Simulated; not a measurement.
# CrF6Mg, r2SCAN +U: a self-consistent calculation at fixed positions

Program: an electronic-structure code (development build), plane waves with its own PAW datasets. The cell is a slab in vacuum. It was generated, and needn't be a real material.

## Input

Lengths are in Å, energies in eV and positions fractional. Keys for the starting density, mixing and convergence are left out.

```yaml
crystal:
  lattice:
    - [4.803857, 0.0, 0.0]
    - [0.046989, -5.215678, 0.0]
    - [0.0, 0.0, 19.26435951]
  atoms:
    - { symbol: Cr, position: [0.71074, 0.697966, 0.53565516] }
    - { symbol: F, position: [0.985299, 0.503235, 0.52467736] }
    - { symbol: F, position: [0.508586, 0.403137, 0.55877069] }
    - { symbol: F, position: [0.547994, 0.665128, 0.4572526] }
    - { symbol: F, position: [0.352704, 0.908352, 0.55535143] }
    - { symbol: F, position: [0.874221, 0.992433, 0.51220756] }
    - { symbol: F, position: [0.241659, 0.186724, 0.44122931] }
    - { symbol: Mg, position: [0.203572, 0.186621, 0.532374] }
kpoints:
  mp_grid: { grid: [4, 4, 1], shift: [0.0, 0.0, 0.0] }
magnetization:
  spin_polarized: true
scf:
  occupations: { method: fermi_dirac }
hamiltonian:
  pseudopotentials: { kind: paw }
  xc: r2scan
  hubbard:
    projectors: all-electron-ortho-atomic
    sites: [{ species: Cr, l: d, u: 6.14, j: 0.98 }]
efield:
  axis: 3
  dipole_correction: true
basis:
  ecutwfc: 500
```

## Result

- Free energy: -10167.6107 eV per cell, -1270.9513 eV per atom (its zero depends on the PAW datasets)
- Energy extrapolated to zero smearing: -10167.5662 eV per cell
- Valence electrons: 66
- k-points at the start of the run: 10
- Spin: collinear
- Total spin moment of the cell: about 2.0 μB

Electrons near each atom are the smooth valence density's integral over a sphere (radii in Å: Cr 1.40, F 0.96, Mg 1.40). The spheres may overlap, only waves up to 11 Å⁻¹ are summed, and the values aren't ionic charges. The spin moments are the program's own, from other spheres that don't overlap.

| Atom | Electrons | Spin moment, μB |
|---|---|---|
| Cr 1 | 15.23 | 2.01 |
| F 2 | 6.88 | 0.02 |
| F 3 | 6.80 | 0.00 |
| F 4 | 6.71 | -0.14 |
| F 5 | 6.84 | 0.00 |
| F 6 | 6.81 | -0.04 |
| F 7 | 6.53 | -0.50 |
| Mg 8 | 11.17 | 0.00 |

Eigenvalues of the Hubbard occupation matrices (spin up; spin down):

- Cr 1 3d: 0.23 0.24 0.88 0.95 0.96; 0.08 0.09 0.09 0.21 0.23

Long-wave Fourier components of the smooth valence density, as its integral over the cell times exp(-iG·r), in electrons:

| h k l | d, Å | Re | Im |
|---|---|---|---|
| 0 0 1 | 19.264 | -63.2 | 7.04 |
| 0 0 2 | 9.632 | 55.2 | -13.3 |
| 0 0 3 | 6.421 | -43.4 | 18.2 |
| 0 1 0 | 5.216 | -1.11 | 3.07 |
| 0 1 1 | 5.034 | -0.38 | -3.93 |
| 0 1 -1 | 5.034 | 2.44 | -2.40 |
| 0 0 4 | 4.816 | 29.6 | -21.5 |
| 1 0 0 | 4.804 | -5.76 | -1.18 |
| 1 0 1 | 4.661 | 3.53 | -0.38 |
| 1 0 -1 | 4.661 | 6.24 | 1.70 |
| 0 1 2 | 4.587 | 1.75 | 4.74 |
| 0 1 -2 | 4.587 | -3.33 | 2.03 |
| 1 0 2 | 4.299 | 0.06 | 2.42 |
| 1 0 -2 | 4.299 | -4.96 | -0.87 |

This state isn't known to be the ground state.
